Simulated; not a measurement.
# Ni2O8Mo2, revPBE: a self-consistent calculation at fixed positions

Program: an electronic-structure code (development build), plane waves with its own PAW datasets. The cell is a known structure type with other elements put in, at an estimated volume. It was generated, and needn't be a real material.

## Input

Lengths are in Å, energies in eV and positions fractional. Keys for the starting density, mixing and convergence are left out.

```yaml
crystal:
  lattice:
    - [4.567873, 0.0, 0.0]
    - [0.0, 5.622043, 0.0]
    - [-0.002552, 0.0, 4.873378]
  atoms:
    - { symbol: Ni, position: [0.5, 0.6616, 0.25] }
    - { symbol: Ni, position: [0.5, 0.3384, 0.75] }
    - { symbol: O, position: [0.2241, 0.1105, 0.9204] }
    - { symbol: O, position: [0.7759, 0.1105, 0.5796] }
    - { symbol: O, position: [0.7759, 0.8895, 0.0796] }
    - { symbol: O, position: [0.2241, 0.8895, 0.4204] }
    - { symbol: O, position: [0.2644, 0.3772, 0.3953] }
    - { symbol: O, position: [0.7356, 0.3772, 0.1047] }
    - { symbol: O, position: [0.7356, 0.6228, 0.6047] }
    - { symbol: O, position: [0.2644, 0.6228, 0.8953] }
    - { symbol: Mo, position: [0.0, 0.1786, 0.25] }
    - { symbol: Mo, position: [0.0, 0.8214, 0.75] }
kpoints:
  mp_grid: { grid: [4, 3, 4], shift: [0.0, 0.0, 0.0] }
magnetization:
  spin_polarized: false
scf:
  occupations: { method: tetrahedron }
  lower_state_search: "off"
hamiltonian:
  pseudopotentials: { kind: paw }
  xc: revpbe
total_charge: 1
basis:
  ecutwfc: 420
```

## Result

- Free energy: -26166.4436 eV per cell, -2180.5370 eV per atom (its zero depends on the PAW datasets)
- Valence electrons: 111
- k-points at the start of the run: 20
- Spin: not polarised

Electrons near each atom are the smooth valence density's integral over a sphere (radii in Å: Ni 1.38, O 0.95, Mo 1.40). The spheres may overlap, only waves up to 11 Å⁻¹ are summed, and the values aren't ionic charges.

| Atom | Electrons |
|---|---|
| Ni 1 | 17.71 |
| Ni 2 | 17.71 |
| O 3 | 5.70 |
| O 4 | 5.70 |
| O 5 | 5.70 |
| O 6 | 5.70 |
| O 7 | 5.71 |
| O 8 | 5.71 |
| O 9 | 5.71 |
| O 10 | 5.71 |
| Mo 11 | 13.74 |
| Mo 12 | 13.74 |

Long-wave Fourier components of the smooth valence density, as its integral over the cell times exp(-iG·r), in electrons:

| h k l | d, Å | Re | Im |
|---|---|---|---|
| 0 1 0 | 5.622 | -6.11 | 0.00 |
| 1 0 0 | 4.568 | -9.04 | 0.00 |
| 0 1 1 | 3.683 | 6.33 | 0.00 |
| 0 1 -1 | 3.683 | -6.33 | 0.00 |
| 1 1 0 | 3.545 | 26.2 | 0.00 |
| 1 -1 0 | 3.545 | 26.2 | 0.00 |
| 1 1 -1 | 2.867 | 33.5 | 0.00 |
| 1 -1 -1 | 2.867 | -33.5 | 0.00 |
| 1 1 1 | 2.866 | -33.7 | 0.00 |
| 1 -1 1 | 2.866 | 33.7 | 0.00 |
| 0 2 0 | 2.811 | -16.8 | 0.00 |
| 0 0 2 | 2.437 | -23.9 | 0.00 |
| 0 2 1 | 2.435 | -14.5 | 0.00 |
| 0 2 -1 | 2.435 | 14.5 | 0.00 |

This state isn't known to be the ground state.
